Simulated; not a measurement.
# Ba2Al4Ge8, PBE: a self-consistent calculation at fixed positions

Program: an electronic-structure code (development build), plane waves with its own PAW datasets. The cell is disordered. It was generated, and needn't be a real material.

## Input

Lengths are in Å, energies in eV and positions fractional. Keys for the starting density, mixing and convergence are left out.

```yaml
crystal:
  lattice:
    - [6.844542, 0.117061, -0.583927]
    - [0.409768, 6.772683, -1.791486]
    - [1.124557, 0.773499, 6.72889]
  atoms:
    - { symbol: Ba, position: [0.977606, 0.767244, 0.345215] }
    - { symbol: Ba, position: [0.445563, 0.884523, 0.599875] }
    - { symbol: Al, position: [0.402291, 0.451101, 0.378672] }
    - { symbol: Al, position: [0.633867, 0.722206, 0.044218] }
    - { symbol: Al, position: [0.775827, 0.54602, 0.686922] }
    - { symbol: Al, position: [0.579643, 0.280646, 0.830949] }
    - { symbol: Ge, position: [0.080278, 0.212973, 0.767662] }
    - { symbol: Ge, position: [0.900714, 0.32041, 0.142551] }
    - { symbol: Ge, position: [0.491688, 0.114776, 0.147611] }
    - { symbol: Ge, position: [0.245877, 0.43189, 0.036984] }
    - { symbol: Ge, position: [0.156933, 0.563571, 0.70802] }
    - { symbol: Ge, position: [0.156555, 0.18284, 0.379819] }
    - { symbol: Ge, position: [0.703891, 0.213022, 0.449479] }
    - { symbol: Ge, position: [0.827644, 0.000596, 0.923043] }
kpoints:
  mp_grid: { grid: [3, 3, 3], shift: [0.0, 0.5, 0.0] }
magnetization:
  spin_polarized: false
scf:
  occupations: { method: fermi_dirac }
  lower_state_search: "off"
hamiltonian:
  pseudopotentials: { kind: paw }
  xc: pbe
basis:
  ecutwfc: 420
```

## Result

- Free energy: -48406.9456 eV per cell, -3457.6390 eV per atom (its zero depends on the PAW datasets)
- Energy extrapolated to zero smearing: -48406.8260 eV per cell
- Valence electrons: 144
- k-points at the start of the run: 14
- Spin: not polarised

Electrons near each atom are the smooth valence density's integral over a sphere (radii in Å: Ba 1.40, Al 1.40, Ge 1.40). The spheres may overlap, only waves up to 11 Å⁻¹ are summed, and the values aren't ionic charges.

| Atom | Electrons |
|---|---|
| Ba 1 | 7.43 |
| Ba 2 | 7.47 |
| Al 3 | 2.09 |
| Al 4 | 1.85 |
| Al 5 | 2.06 |
| Al 6 | 2.10 |
| Ge 7 | 12.92 |
| Ge 8 | 12.89 |
| Ge 9 | 12.95 |
| Ge 10 | 12.97 |
| Ge 11 | 12.89 |
| Ge 12 | 12.91 |
| Ge 13 | 12.94 |
| Ge 14 | 12.93 |

Long-wave Fourier components of the smooth valence density, as its integral over the cell times exp(-iG·r), in electrons:

| h k l | d, Å | Re | Im |
|---|---|---|---|
| 0 1 0 | 6.915 | 6.32 | -44.2 |
| 1 0 0 | 6.807 | 21.2 | -7.84 |
| 0 0 1 | 6.775 | 6.07 | -4.91 |
| 0 1 -1 | 5.221 | 12.3 | -0.50 |
| 1 1 0 | 5.138 | -11.4 | 13.8 |
| 1 0 1 | 5.050 | 11.4 | 12.1 |
| 1 -1 0 | 4.608 | -12.2 | 29.7 |
| 1 0 -1 | 4.587 | -6.30 | -6.72 |
| 0 1 1 | 4.531 | -19.4 | -10.9 |
| 1 1 -1 | 4.159 | -5.09 | 9.81 |
| 1 -1 1 | 4.127 | -13.3 | 22.2 |
| 1 1 1 | 4.031 | -9.63 | 17.0 |
| 1 -1 -1 | 3.557 | 25.4 | 11.3 |
| 0 2 0 | 3.458 | -9.94 | -14.1 |

This state isn't known to be the ground state.
